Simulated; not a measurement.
# WCu2S4, PBE: a self-consistent calculation at fixed positions

Program: an electronic-structure code (development build), plane waves with its own PAW datasets. The cell is strained, with displaced atoms. It was generated, and needn't be a real material.

## Input

Lengths are in Å, energies in eV and positions fractional. Keys for the starting density, mixing and convergence are left out.

```yaml
crystal:
  lattice:
    - [-0.024921, 5.422135, 0.011812]
    - [5.24614, -0.024921, 0.069184]
    - [2.546634, 2.687684, -4.822981]
  atoms:
    - { symbol: W, position: [0.976076, 0.986153, 0.993451] }
    - { symbol: Cu, position: [0.973803, 0.455769, 0.007817] }
    - { symbol: Cu, position: [0.531073, 0.05585, 0.984547] }
    - { symbol: S, position: [0.359413, 0.356692, 0.767201] }
    - { symbol: S, position: [0.6437, 0.183905, 0.212352] }
    - { symbol: S, position: [0.865172, 0.852612, 0.762732] }
    - { symbol: S, position: [0.117071, 0.650878, 0.25667] }
kpoints:
  mp_grid: { grid: [4, 4, 4], shift: [0.0, 0.5, 0.5] }
magnetization:
  spin_polarized: false
scf:
  occupations: { method: fermi_dirac }
  lower_state_search: "off"
hamiltonian:
  pseudopotentials: { kind: paw }
  xc: pbe
basis:
  ecutwfc: 420
```

## Result

- Free energy: -27243.8211 eV per cell, -3891.9744 eV per atom (its zero depends on the PAW datasets)
- Energy extrapolated to zero smearing: -27243.8203 eV per cell
- Valence electrons: 76
- k-points at the start of the run: 32
- Spin: not polarised

Electrons near each atom are the smooth valence density's integral over a sphere (radii in Å: W 1.40, Cu 1.40, S 1.32). The spheres may overlap, only waves up to 11 Å⁻¹ are summed, and the values aren't ionic charges.

| Atom | Electrons |
|---|---|
| W 1 | 13.11 |
| Cu 2 | 19.69 |
| Cu 3 | 19.30 |
| S 4 | 5.63 |
| S 5 | 6.23 |
| S 6 | 5.70 |
| S 7 | 5.41 |

Long-wave Fourier components of the smooth valence density, as its integral over the cell times exp(-iG·r), in electrons:

| h k l | d, Å | Re | Im |
|---|---|---|---|
| 0 0 1 | 4.862 | 46.0 | 1.30 |
| 1 0 0 | 4.745 | 11.1 | 7.97 |
| 1 0 1 | 4.726 | 9.91 | 5.91 |
| 0 1 0 | 4.668 | 9.13 | -9.88 |
| 0 1 1 | 4.566 | 10.1 | -7.10 |
| 1 -1 0 | 3.788 | -22.2 | -2.04 |
| 1 1 1 | 3.752 | -20.2 | 1.09 |
| 1 -1 1 | 3.011 | -22.1 | 9.69 |
| 1 1 0 | 3.003 | -18.0 | 13.1 |
| 1 -1 -1 | 2.965 | -20.7 | -9.93 |
| 1 1 2 | 2.939 | -20.7 | -7.75 |
| 0 1 -1 | 2.790 | 6.52 | -11.4 |
| 1 0 -1 | 2.788 | 6.22 | 8.51 |
| 1 0 2 | 2.776 | 6.88 | 3.24 |

This state isn't known to be the ground state.
